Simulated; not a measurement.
# Mg4Li4N4, a composed functional: a self-consistent calculation at fixed positions

Program: an electronic-structure code (development build), plane waves with its own PAW datasets. The cell is strained, with displaced atoms. It was generated, and needn't be a real material.

## Input

Lengths are in Å, energies in eV and positions fractional. Keys for the starting density, mixing and convergence are left out.

```yaml
crystal:
  lattice:
    - [7.399778, 0.032921, 0.000494]
    - [0.016128, 3.611948, 0.030218]
    - [0.000346, 0.043206, 5.168096]
  atoms:
    - { symbol: Mg, position: [0.140971, 0.261472, 0.024638] }
    - { symbol: Mg, position: [0.371837, 0.785113, 0.526531] }
    - { symbol: Mg, position: [0.628283, 0.27364, 0.464059] }
    - { symbol: Mg, position: [0.862105, 0.747461, 0.997109] }
    - { symbol: Li, position: [0.113208, 0.261277, 0.506423] }
    - { symbol: Li, position: [0.391015, 0.776477, 0.033179] }
    - { symbol: Li, position: [0.595658, 0.270729, 0.960437] }
    - { symbol: Li, position: [0.893226, 0.740586, 0.492134] }
    - { symbol: "N", position: [0.368379, 0.263056, 0.270166] }
    - { symbol: "N", position: [0.115513, 0.749318, 0.761781] }
    - { symbol: "N", position: [0.88455, 0.23077, 0.211441] }
    - { symbol: "N", position: [0.645016, 0.776926, 0.74824] }
kpoints:
  mp_grid: { grid: [3, 5, 4], shift: [0.5, 0.5, 0.5] }
magnetization:
  spin_polarized: false
scf:
  occupations: { method: fermi_dirac }
  lower_state_search: "off"
hamiltonian:
  pseudopotentials: { kind: paw }
  xc: { exchange: rpw86, correlation: pbe }
basis:
  ecutwfc: 420
```

## Result

- Free energy: -10120.9347 eV per cell, -843.4112 eV per atom (its zero depends on the PAW datasets)
- Energy extrapolated to zero smearing: -10120.9347 eV per cell
- Valence electrons: 72
- k-points at the start of the run: 30
- Spin: not polarised

Electrons near each atom are the smooth valence density's integral over a sphere (radii in Å: Mg 1.40, Li 1.40, N 1.02). The spheres may overlap, only waves up to 11 Å⁻¹ are summed, and the values aren't ionic charges.

| Atom | Electrons |
|---|---|
| Mg 1 | 9.41 |
| Mg 2 | 9.28 |
| Mg 3 | 9.24 |
| Mg 4 | 9.54 |
| Li 5 | 3.11 |
| Li 6 | 3.08 |
| Li 7 | 3.14 |
| Li 8 | 3.09 |
| N 9 | 4.83 |
| N 10 | 4.77 |
| N 11 | 4.81 |
| N 12 | 4.78 |

Long-wave Fourier components of the smooth valence density, as the integral over the cell of the density times exp(-iG·r), in electrons:

| h k l | d, Å | Re | Im |
|---|---|---|---|
| 1 0 0 | 7.400 | -0.05 | -0.09 |
| 0 0 1 | 5.168 | 0.95 | -1.38 |
| 1 0 1 | 4.237 | 15.6 | 0.68 |
| 1 0 -1 | 4.237 | 16.0 | 0.97 |
| 2 0 0 | 3.700 | -1.82 | 0.25 |
| 0 1 0 | 3.611 | 0.52 | -0.13 |
| 1 1 0 | 3.257 | -2.61 | -0.26 |
| 1 -1 0 | 3.234 | 0.89 | -1.50 |
| 2 0 1 | 3.008 | 9.66 | 0.05 |
| 2 0 -1 | 3.008 | -12.6 | 0.68 |
| 0 1 1 | 2.984 | -17.7 | 0.83 |
| 0 1 -1 | 2.937 | 16.1 | -0.93 |
| 1 1 1 | 2.774 | -14.4 | 0.67 |
| 1 -1 -1 | 2.760 | 14.6 | 3.62 |

This state isn't known to be the ground state.
